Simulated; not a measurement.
# Pd3Co3O6, r2SCAN: a self-consistent calculation at fixed positions

Program: an electronic-structure code (development build), plane waves with its own PAW datasets. The cell is a slab in vacuum. It was generated, and needn't be a real material.

## Input

Lengths are in Å, energies in eV and positions fractional. Keys for the starting density, mixing and convergence are left out.

```yaml
crystal:
  lattice:
    - [2.771722, 0.0, 0.0]
    - [-0.015663, 6.668017, 0.0]
    - [0.0, 0.0, 22.45726827]
  atoms:
    - { symbol: Pd, position: [0.08204, 0.032589, 0.37849661] }
    - { symbol: Pd, position: [0.602473, 0.211697, 0.47106737] }
    - { symbol: Pd, position: [0.112818, 0.374431, 0.56874214] }
    - { symbol: Co, position: [0.111654, 0.564032, 0.3823083] }
    - { symbol: Co, position: [0.599069, 0.71518, 0.4735437] }
    - { symbol: Co, position: [0.11333, 0.897362, 0.56662923] }
    - { symbol: O, position: [0.116734, 0.789434, 0.42236137] }
    - { symbol: O, position: [0.60437, 0.959696, 0.51872537] }
    - { symbol: O, position: [0.102257, 0.123023, 0.61241865] }
    - { symbol: O, position: [0.583116, 0.463171, 0.43175113] }
    - { symbol: O, position: [0.104679, 0.63508, 0.52921922] }
    - { symbol: O, position: [0.639417, 0.809839, 0.62150339] }
kpoints:
  mp_grid: { grid: [6, 3, 1], shift: [0.5, 0.0, 0.0] }
magnetization:
  spin_polarized: false
scf:
  occupations: { method: gaussian, width: 0.0743 }
  lower_state_search: "off"
hamiltonian:
  pseudopotentials: { kind: paw }
  xc: r2scan
efield:
  axis: 3
  dipole_correction: true
  amplitude: 0.28
basis:
  ecutwfc: 500
```

## Result

- Free energy: -39751.0846 eV per cell, -3312.5904 eV per atom (its zero depends on the PAW datasets)
- Energy extrapolated to zero smearing: -39751.0651 eV per cell
- Valence electrons: 141
- k-points at the start of the run: 9
- Spin: not polarised

Electrons near each atom are the smooth valence density's integral over a sphere (radii in Å: Pd 1.40, Co 1.39, O 0.95). The spheres may overlap, only waves up to 11 Å⁻¹ are summed, and the values aren't ionic charges.

| Atom | Electrons |
|---|---|
| Pd 1 | 17.37 |
| Pd 2 | 17.60 |
| Pd 3 | 17.43 |
| Co 4 | 17.36 |
| Co 5 | 18.03 |
| Co 6 | 18.35 |
| O 7 | 5.88 |
| O 8 | 5.85 |
| O 9 | 5.51 |
| O 10 | 5.79 |
| O 11 | 5.76 |
| O 12 | 5.43 |

Long-wave Fourier components of the smooth valence density, as its integral over the cell times exp(-iG·r), in electrons:

| h k l | d, Å | Re | Im |
|---|---|---|---|
| 0 0 1 | 22.457 | -122 | -10.9 |
| 0 0 2 | 11.229 | 75.9 | 14.1 |
| 0 0 3 | 7.486 | -22.7 | -7.49 |
| 0 1 0 | 6.668 | 6.88 | 11.5 |
| 0 1 1 | 6.392 | -2.41 | -5.35 |
| 0 1 -1 | 6.392 | -7.42 | -14.6 |
| 0 1 2 | 5.733 | -3.72 | -1.79 |
| 0 1 -2 | 5.733 | 4.60 | 14.1 |
| 0 0 4 | 5.614 | -15.5 | -4.30 |
| 0 1 3 | 4.979 | 7.63 | 6.89 |
| 0 1 -3 | 4.979 | -0.93 | -11.0 |
| 0 0 5 | 4.492 | 28.4 | 13.2 |
| 0 1 4 | 4.295 | -6.42 | -7.69 |
| 0 1 -4 | 4.295 | -1.28 | 6.93 |

This state isn't known to be the ground state.
